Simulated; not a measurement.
# Ti4Sn2, a composed functional: a self-consistent calculation at fixed positions

Program: an electronic-structure code (development build), plane waves with its own PAW datasets. The cell matches entry 1527932 of the Crystallography Open Database, at 0.974 times its volume per atom.

## Input

Lengths are in Å, energies in eV and positions fractional. Keys for the starting density, mixing and convergence are left out.

```yaml
crystal:
  lattice:
    - [4.612553, 0.0, 0.0]
    - [-2.306277, 3.994592, 0.0]
    - [0.0, 0.0, 5.650452]
  atoms:
    - { symbol: Ti, position: [0.3333, 0.6667, 0.75] }
    - { symbol: Ti, position: [0.6666, 0.3333, 0.25] }
    - { symbol: Sn, position: [0.3333, 0.6667, 0.25] }
    - { symbol: Sn, position: [0.6666, 0.3333, 0.75] }
    - { symbol: Ti, position: [0.0, 0.0, 0.0] }
    - { symbol: Ti, position: [0.0, 0.0, 0.5] }
kpoints:
  mp_grid: { grid: [5, 5, 3], shift: [0.0, 0.0, 0.5] }
magnetization:
  spin_polarized: false
scf:
  occupations: { method: fermi_dirac }
  lower_state_search: "off"
hamiltonian:
  pseudopotentials: { kind: paw }
  xc: { exchange: slater, correlation: lda }
basis:
  ecutwfc: 420
```

## Result

- Free energy: -21562.7812 eV per cell, -3593.7969 eV per atom (its zero depends on the PAW datasets)
- Energy extrapolated to zero smearing: -21562.7122 eV per cell
- Valence electrons: 76
- k-points at the start of the run: 18
- Spin: not polarised

Electrons near each atom are the smooth valence density's integral over a sphere (radii in Å: Ti 1.40, Sn 1.40). The spheres may overlap, only waves up to 11 Å⁻¹ are summed, and the values aren't ionic charges.

| Atom | Electrons |
|---|---|
| Ti 1 | 11.09 |
| Ti 2 | 11.09 |
| Sn 3 | 12.66 |
| Sn 4 | 12.66 |
| Ti 5 | 10.95 |
| Ti 6 | 10.95 |

Long-wave Fourier components of the smooth valence density, as its integral over the cell times exp(-iG·r), in electrons:

| h k l | d, Å | Re | Im |
|---|---|---|---|
| 0 1 0 | 3.995 | -1.15 | 0.00 |
| 1 0 0 | 3.995 | -1.16 | -0.01 |
| 1 -1 0 | 3.995 | -1.16 | -0.01 |
| 0 1 1 | 3.262 | 1.68 | 0.00 |
| 0 1 -1 | 3.262 | -1.68 | 0.00 |
| 1 0 1 | 3.262 | -1.68 | 0.00 |
| 1 0 -1 | 3.262 | 1.68 | 0.00 |
| 1 -1 1 | 3.262 | 1.68 | 0.00 |
| 1 -1 -1 | 3.262 | -1.68 | 0.00 |
| 0 0 2 | 2.825 | -15.8 | 0.00 |
| 0 1 2 | 2.307 | 23.3 | 0.00 |
| 0 1 -2 | 2.307 | 23.3 | 0.00 |
| 1 0 2 | 2.307 | 23.3 | 0.00 |
| 1 0 -2 | 2.307 | 23.3 | 0.00 |

This state isn't known to be the ground state.
